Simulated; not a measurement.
# EuTl2Pd2Se4, PBE +U: a self-consistent calculation at fixed positions

Program: an electronic-structure code (development build), plane waves with its own PAW datasets. The cell is a known structure type with other elements put in, at an estimated volume. It was generated, and needn't be a real material.

## Input

Lengths are in Å, energies in eV and positions fractional. Keys for the starting density, mixing and convergence are left out.

```yaml
crystal:
  lattice:
    - [0.0, 4.17344545, 0.0]
    - [7.14890355, -2.08672223, 0.0]
    - [-1.48435987, 2.08672223, -7.43576967]
  atoms:
    - { symbol: Eu, position: [0.0, 0.0, 0.0] }
    - { symbol: Tl, position: [0.37149, 0.45226, 0.70928] }
    - { symbol: Tl, position: [0.62851, 0.54774, 0.29072] }
    - { symbol: Pd, position: [0.31027, 0.98949, 0.36895] }
    - { symbol: Pd, position: [0.68973, 0.01051, 0.63105] }
    - { symbol: Se, position: [0.07178, 0.78886, 0.6453] }
    - { symbol: Se, position: [0.92822, 0.21114, 0.3547] }
    - { symbol: Se, position: [0.65566, 0.24922, 0.9379] }
    - { symbol: Se, position: [0.34434, 0.75078, 0.0621] }
kpoints:
  mp_grid: { grid: [5, 3, 3], shift: [0.0, 0.0, 0.0] }
magnetization:
  spin_polarized: true
scf:
  occupations: { method: fermi_dirac }
hamiltonian:
  pseudopotentials: { kind: paw }
  xc: pbe
  hubbard:
    projectors: atomic
    sites:
      - { species: Eu, l: f, u_eff: 5.69 }
      - { species: Pd, l: d, u_eff: 3.58 }
basis:
  ecutwfc: 420
```

## Result

- Free energy: -67479.6318 eV per cell, -7497.7369 eV per atom (its zero depends on the PAW datasets)
- Energy extrapolated to zero smearing: -67479.5043 eV per cell
- Valence electrons: 143
- k-points at the start of the run: 23
- Spin: collinear
- Total spin moment of the cell: about 6.1 μB

Electrons near each atom are the smooth valence density's integral over a sphere (radii in Å: Eu 1.40, Tl 1.40, Pd 1.40, Se 1.40). The spheres may overlap, only waves up to 11 Å⁻¹ are summed, and the values aren't ionic charges. The spin moments are the program's own, from other spheres that don't overlap.

| Atom | Electrons | Spin moment, μB |
|---|---|---|
| Eu 1 | 14.95 | 6.63 |
| Tl 2 | 11.16 | -0.01 |
| Tl 3 | 11.16 | -0.01 |
| Pd 4 | 17.24 | -0.07 |
| Pd 5 | 17.24 | -0.07 |
| Se 6 | 14.92 | -0.07 |
| Se 7 | 14.92 | -0.07 |
| Se 8 | 15.02 | -0.11 |
| Se 9 | 15.02 | -0.11 |

Long-wave Fourier components of the smooth valence density, as its integral over the cell times exp(-iG·r), in electrons:

| h k l | d, Å | Re | Im |
|---|---|---|---|
| 0 0 1 | 7.436 | -3.89 | 0.00 |
| 0 1 0 | 7.011 | 33.6 | 0.00 |
| 0 1 -1 | 5.687 | -2.94 | 0.00 |
| 0 1 1 | 4.665 | -9.66 | 0.00 |
| 1 -1 1 | 3.918 | -1.93 | 0.00 |
| 1 0 0 | 3.918 | -1.93 | 0.00 |
| 1 0 1 | 3.810 | -11.0 | 0.00 |
| 1 -1 0 | 3.810 | -11.0 | 0.00 |
| 0 0 2 | 3.718 | 6.19 | 0.00 |
| 0 1 -2 | 3.588 | -14.1 | 0.00 |
| 0 2 0 | 3.505 | 5.15 | 0.00 |
| 0 2 -1 | 3.441 | -4.11 | 0.00 |
| 1 0 -1 | 3.202 | 0.66 | 0.00 |
| 1 -1 2 | 3.202 | 0.66 | 0.00 |

This state isn't known to be the ground state.
